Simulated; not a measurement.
# PdO2Ag2, PBE: a self-consistent calculation at fixed positions

Program: an electronic-structure code (development build), plane waves with its own PAW datasets. The cell matches entry 1509691 of the Crystallography Open Database, at 1.004 times its volume per atom.

## Input

Lengths are in Å, energies in eV and positions fractional. Keys for the starting density, mixing and convergence are left out.

```yaml
crystal:
  lattice:
    - [0.0, 3.012077, 0.0]
    - [4.561353, 0.0, 0.0]
    - [2.280676, 1.506038, -4.955491]
  atoms:
    - { symbol: Pd, position: [0.0, 0.0, 0.0] }
    - { symbol: O, position: [0.3627, 0.8627, 0.2746] }
    - { symbol: O, position: [0.6373, 0.1373, 0.7254] }
    - { symbol: Ag, position: [0.35758, 0.35758, 0.28484] }
    - { symbol: Ag, position: [0.64242, 0.64242, 0.71516] }
kpoints:
  mp_grid: { grid: [6, 4, 4], shift: [0.0, 0.0, 0.0] }
magnetization:
  spin_polarized: false
scf:
  occupations: { method: fermi_dirac }
  lower_state_search: "off"
hamiltonian:
  pseudopotentials: { kind: paw }
  xc: pbe
basis:
  ecutwfc: 420
```

## Result

- Free energy: -23284.7901 eV per cell, -4656.9580 eV per atom (its zero depends on the PAW datasets)
- Energy extrapolated to zero smearing: -23284.7824 eV per cell
- Valence electrons: 68
- k-points at the start of the run: 34
- Spin: not polarised

Electrons near each atom are the smooth valence density's integral over a sphere (radii in Å: Pd 1.40, O 0.95, Ag 1.40). The spheres may overlap, only waves up to 11 Å⁻¹ are summed, and the values aren't ionic charges.

| Atom | Electrons |
|---|---|
| Pd 1 | 17.63 |
| O 2 | 5.60 |
| O 3 | 5.60 |
| Ag 4 | 17.97 |
| Ag 5 | 17.97 |

Long-wave Fourier components of the smooth valence density, as its integral over the cell times exp(-iG·r), in electrons:

| h k l | d, Å | Re | Im |
|---|---|---|---|
| 0 0 1 | 4.955 | 6.45 | 0.00 |
| 0 1 1 | 4.144 | 1.73 | 0.00 |
| 0 1 0 | 4.144 | 1.73 | 0.00 |
| 1 0 0 | 2.882 | -9.66 | 0.00 |
| 1 0 1 | 2.882 | -9.66 | 0.00 |
| 0 1 2 | 2.676 | 24.3 | 0.00 |
| 0 1 -1 | 2.676 | 24.3 | 0.00 |
| 1 1 1 | 2.514 | 24.0 | 0.00 |
| 1 -1 0 | 2.514 | 24.0 | 0.00 |
| 0 0 2 | 2.478 | -16.9 | 0.00 |
| 0 2 1 | 2.281 | 35.6 | 0.00 |
| 1 1 2 | 2.242 | 5.59 | 0.00 |
| 1 -1 -1 | 2.242 | 5.59 | 0.00 |
| 1 1 0 | 2.242 | 5.59 | 0.00 |

This state isn't known to be the ground state.
